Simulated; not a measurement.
# CoH, a composed functional: a self-consistent calculation at fixed positions

Program: an electronic-structure code (development build), plane waves with its own PAW datasets. The cell is a known structure type with other elements put in, at an estimated volume. It was generated, and needn't be a real material.

## Input

Lengths are in Å, energies in eV and positions fractional. Keys for the starting density, mixing and convergence are left out.

```yaml
crystal:
  lattice:
    - [2.840517, 0.0, 0.0]
    - [0.0, 2.840517, 0.0]
    - [0.0, 0.0, 2.840517]
  atoms:
    - { symbol: Co, position: [0.0, 0.0, 0.0] }
    - { symbol: H, position: [0.5, 0.5, 0.5] }
kpoints:
  mp_grid: { grid: [6, 6, 6], shift: [0.5, 0.5, 0.5] }
magnetization:
  spin_polarized: false
scf:
  occupations: { method: fermi_dirac }
  lower_state_search: "off"
hamiltonian:
  pseudopotentials: { kind: paw }
  xc:
    exchange: { pbe: { weight: 1.0, kappa: 0.975, mu: 0.1526 } }
    correlation: pbe
basis:
  ecutwfc: 420
```

## Result

- Free energy: -5113.7889 eV per cell, -2556.8945 eV per atom (its zero depends on the PAW datasets)
- Energy extrapolated to zero smearing: -5113.7066 eV per cell
- Valence electrons: 18
- k-points at the start of the run: 10
- Spin: not polarised

Electrons near each atom are the smooth valence density's integral over a sphere (radii in Å: Co 1.39, H 0.66). The spheres may overlap, only waves up to 11 Å⁻¹ are summed, and the values aren't ionic charges.

| Atom | Electrons |
|---|---|
| Co 1 | 15.91 |
| H 2 | 0.46 |

Long-wave Fourier components of the smooth valence density, as its integral over the cell times exp(-iG·r), in electrons:

| h k l | d, Å | Re | Im |
|---|---|---|---|
| 0 0 1 | 2.841 | 11.6 | 0.00 |
| 0 1 0 | 2.841 | 11.6 | 0.00 |
| 1 0 0 | 2.841 | 11.6 | 0.00 |
| 0 1 1 | 2.009 | 9.96 | 0.00 |
| 0 1 -1 | 2.009 | 9.96 | 0.00 |
| 1 0 1 | 2.009 | 9.96 | 0.00 |
| 1 0 -1 | 2.009 | 9.96 | 0.00 |
| 1 1 0 | 2.009 | 9.96 | 0.00 |
| 1 -1 0 | 2.009 | 9.96 | 0.00 |
| 1 1 1 | 1.640 | 7.75 | 0.00 |
| 1 1 -1 | 1.640 | 7.75 | 0.00 |
| 1 -1 1 | 1.640 | 7.75 | 0.00 |
| 1 -1 -1 | 1.640 | 7.75 | 0.00 |
| 0 0 2 | 1.420 | 6.81 | 0.00 |

This state isn't known to be the ground state.
